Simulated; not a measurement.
# CdTiO3, HSE06: a self-consistent calculation at fixed positions

Program: an electronic-structure code (development build), plane waves with its own PAW datasets. The cell is strained, with displaced atoms. It was generated, and needn't be a real material.

## Input

Lengths are in Å, energies in eV and positions fractional. Keys for the starting density, mixing and convergence are left out.

```yaml
crystal:
  lattice:
    - [3.750474, -0.002542, -0.001185]
    - [-0.002542, 3.756402, 6.0e-06]
    - [-0.001185, 6.0e-06, 3.74833]
  atoms:
    - { symbol: Cd, position: [0.009497, 0.980701, 0.988286] }
    - { symbol: Ti, position: [0.493207, 0.491099, 0.492158], spin: 1.0 }
    - { symbol: O, position: [0.991025, 0.003053, 0.497018] }
    - { symbol: O, position: [0.502631, 0.012211, 0.002834] }
    - { symbol: O, position: [0.006729, 0.495098, 0.009264] }
kpoints:
  mp_grid: { grid: [3, 3, 3], shift: [0, 0, 0] }
magnetization:
  spin_polarized: true
scf:
  occupations: { method: fermi_dirac }
hamiltonian:
  pseudopotentials: { kind: paw }
  xc: hse06
basis:
  ecutwfc: 420
```

## Result

The hybrid ran on the mesh above. Its free energy and density were then corrected to a 5×5×5 mesh, by adding the change that a PBE run showed between the two meshes.

- Free energy: -12450.8862 eV per cell, -2490.1772 eV per atom (its zero depends on the PAW datasets)
- Valence electrons: 50
- k-points at the start of the run: 14
- Spin: collinear
- Total spin moment of the cell: about 1.8 μB

Electrons near each atom are the smooth valence density's integral over a sphere (radii in Å: Cd 1.40, Ti 1.40, O 0.95). The spheres may overlap, only waves up to 11 Å⁻¹ are summed, and the values aren't ionic charges. The spin moments are the program's own, from other spheres that don't overlap.

| Atom | Electrons | Spin moment, μB |
|---|---|---|
| Cd 1 | 20.84 | 0.03 |
| Ti 2 | 10.32 | 1.64 |
| O 3 | 5.82 | 0.03 |
| O 4 | 5.82 | 0.04 |
| O 5 | 5.83 | 0.04 |

Long-wave Fourier components of the smooth valence density, as its integral over the cell times exp(-iG·r), in electrons:

| h k l | d, Å | Re | Im |
|---|---|---|---|
| 0 1 0 | 3.756 | 11.7 | 0.70 |
| 1 0 0 | 3.751 | 11.7 | -1.11 |
| 0 0 1 | 3.748 | 11.7 | 0.20 |
| 1 -1 0 | 2.656 | 14.4 | -1.93 |
| 0 1 1 | 2.653 | 14.3 | 2.81 |
| 0 1 -1 | 2.653 | 14.6 | 0.17 |
| 1 1 0 | 2.652 | 14.6 | 2.01 |
| 1 0 -1 | 2.652 | 14.5 | -1.77 |
| 1 0 1 | 2.650 | 14.6 | 0.20 |
| 1 -1 -1 | 2.167 | -5.64 | -2.62 |
| 1 -1 1 | 2.167 | -5.34 | -1.30 |
| 1 1 -1 | 2.166 | -5.31 | -0.35 |
| 1 1 1 | 2.165 | -5.33 | 0.99 |
| 0 2 0 | 1.878 | 21.2 | 2.24 |

This state isn't known to be the ground state. A hybrid can settle in a wrong state on a partly filled d or f shell, so these values are doubtful.
